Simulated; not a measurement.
# TePb, r2SCAN with spin-orbit coupling: a self-consistent calculation at fixed positions

Program: an electronic-structure code (development build), plane waves with its own PAW datasets. The cell matches entry 9011357 of the Crystallography Open Database, at 1.005 times its volume per atom.

## Input

Lengths are in Å, energies in eV and positions fractional. Keys for the starting density, mixing and convergence are left out.

```yaml
crystal:
  lattice:
    - [0.0, 3.224563, 3.224563]
    - [3.224563, 0.0, 3.224563]
    - [3.224563, 3.224563, 0.0]
  atoms:
    - { symbol: Te, position: [0.5, 0.5, 0.5] }
    - { symbol: Pb, position: [0.0, 0.0, 0.0] }
kpoints:
  mp_grid: { grid: [5, 5, 5], shift: [0.0, 0.0, 0.0] }
magnetization:
  noncollinear: true
  spin_orbit: true
scf:
  occupations: { method: methfessel_paxton, width: 0.1029 }
hamiltonian:
  pseudopotentials: { kind: paw_fr }
  xc: r2scan
basis:
  ecutwfc: 500
```

## Result

- Free energy: -18871.7313 eV per cell, -9435.8656 eV per atom (its zero depends on the PAW datasets)
- Energy extrapolated to zero smearing: -18871.7313 eV per cell
- Valence electrons: 30
- k-points at the start of the run: 10
- Spin: spinor wavefunctions, with every site's spin moment under 0.01 μB

Electrons near each atom are the smooth valence density's integral over a sphere (radii in Å: Te 1.40, Pb 1.40). The spheres may overlap, only waves up to 11 Å⁻¹ are summed, and the values aren't ionic charges.

| Atom | Electrons |
|---|---|
| Te 1 | 14.13 |
| Pb 2 | 11.90 |

Long-wave Fourier components of the smooth valence density, as its integral over the cell times exp(-iG·r), in electrons:

| h k l | d, Å | Re | Im |
|---|---|---|---|
| 0 0 1 | 3.723 | -2.09 | 0.00 |
| 0 1 0 | 3.723 | -2.09 | 0.00 |
| 1 0 0 | 3.723 | -2.09 | 0.00 |
| 1 1 1 | 3.723 | -2.09 | 0.00 |
| 0 1 1 | 3.225 | 18.0 | 0.00 |
| 1 0 1 | 3.225 | 18.0 | 0.00 |
| 1 1 0 | 3.225 | 18.0 | 0.00 |
| 0 1 -1 | 2.280 | 12.3 | 0.00 |
| 1 0 -1 | 2.280 | 12.3 | 0.00 |
| 1 1 2 | 2.280 | 12.3 | 0.00 |
| 1 2 1 | 2.280 | 12.3 | 0.00 |
| 1 -1 0 | 2.280 | 12.3 | 0.00 |
| 2 1 1 | 2.280 | 12.3 | 0.00 |
| 0 1 2 | 1.944 | -1.63 | 0.00 |

This state isn't known to be the ground state.
